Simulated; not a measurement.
# Ca2Mo2O8, r2SCAN with spin-orbit coupling: a self-consistent calculation at fixed positions

Program: an electronic-structure code (development build), plane waves with its own PAW datasets. The cell is strained, with displaced atoms. It was generated, and needn't be a real material.

## Input

Lengths are in Å, energies in eV and positions fractional. Keys for the starting density, mixing and convergence are left out.

```yaml
crystal:
  lattice:
    - [-2.56410259, 5.27907838, 2.5044119]
    - [2.4820781, -5.28867279, 2.52808761]
    - [2.4959614, 5.25681666, -2.52577762]
  atoms:
    - { symbol: Ca, position: [0.6149118, 0.25717347, 0.87384671] }
    - { symbol: Ca, position: [0.38256966, 0.74084706, 0.13050843] }
    - { symbol: Mo, position: [0.12381722, 0.25327778, 0.38716161] }
    - { symbol: Mo, position: [0.88509344, 0.76534059, 0.63334313] }
    - { symbol: O, position: [0.17834208, 0.12336971, 0.8664365] }
    - { symbol: O, position: [0.75265517, 0.39014825, 0.5575559] }
    - { symbol: O, position: [0.81914956, 0.88137883, 0.13139847] }
    - { symbol: O, position: [0.24471404, 0.61650328, 0.44019717] }
    - { symbol: O, position: [0.04809074, 0.33663421, 0.73142056] }
    - { symbol: O, position: [0.40119868, 0.17448074, 0.21601586] }
    - { symbol: O, position: [0.94553997, 0.6513021, 0.2650696] }
    - { symbol: O, position: [0.61563745, 0.82812995, 0.77636873] }
kpoints:
  mp_grid: { grid: [4, 5, 4], shift: [0.5, 0.5, 0.5] }
magnetization:
  noncollinear: true
  spin_orbit: true
scf:
  occupations: { method: fermi_dirac }
hamiltonian:
  pseudopotentials: { kind: paw_fr }
  xc: r2scan
basis:
  ecutwfc: 500
```

## Result

- Free energy: -18121.8715 eV per cell, -1510.1560 eV per atom (its zero depends on the PAW datasets)
- Energy extrapolated to zero smearing: -18121.8715 eV per cell
- Valence electrons: 96
- k-points at the start of the run: 40
- Spin: spinor wavefunctions, with every site's spin moment under 0.01 μB

Electrons near each atom are the smooth valence density's integral over a sphere (radii in Å: Ca 1.40, Mo 1.40, O 0.95). The spheres may overlap, only waves up to 11 Å⁻¹ are summed, and the values aren't ionic charges.

| Atom | Electrons |
|---|---|
| Ca 1 | 8.75 |
| Ca 2 | 8.75 |
| Mo 3 | 14.91 |
| Mo 4 | 15.64 |
| O 5 | 6.19 |
| O 6 | 6.06 |
| O 7 | 6.01 |
| O 8 | 6.00 |
| O 9 | 5.83 |
| O 10 | 5.75 |
| O 11 | 5.79 |
| O 12 | 5.83 |

Long-wave Fourier components of the smooth valence density, as its integral over the cell times exp(-iG·r), in electrons:

| h k l | d, Å | Re | Im |
|---|---|---|---|
| 1 -1 1 | 5.268 | 0.54 | 0.94 |
| 0 1 -1 | 4.548 | 9.37 | -0.85 |
| 1 0 0 | 4.534 | 10.6 | 0.23 |
| 1 -1 0 | 4.523 | 7.14 | 0.34 |
| 0 0 1 | 4.478 | -6.12 | 0.74 |
| 1 0 -1 | 3.567 | -1.19 | -0.43 |
| 0 1 0 | 3.511 | -1.19 | -0.19 |
| 2 -1 0 | 2.962 | 26.7 | 1.06 |
| 0 1 -2 | 2.945 | -28.1 | -1.04 |
| 1 -2 1 | 2.938 | 26.4 | -0.49 |
| 1 0 1 | 2.906 | -25.3 | 1.68 |
| 2 -2 1 | 2.887 | 7.51 | 0.58 |
| 1 -2 2 | 2.885 | -6.15 | 0.24 |
| 2 -1 1 | 2.874 | -5.07 | 0.27 |

This state isn't known to be the ground state.
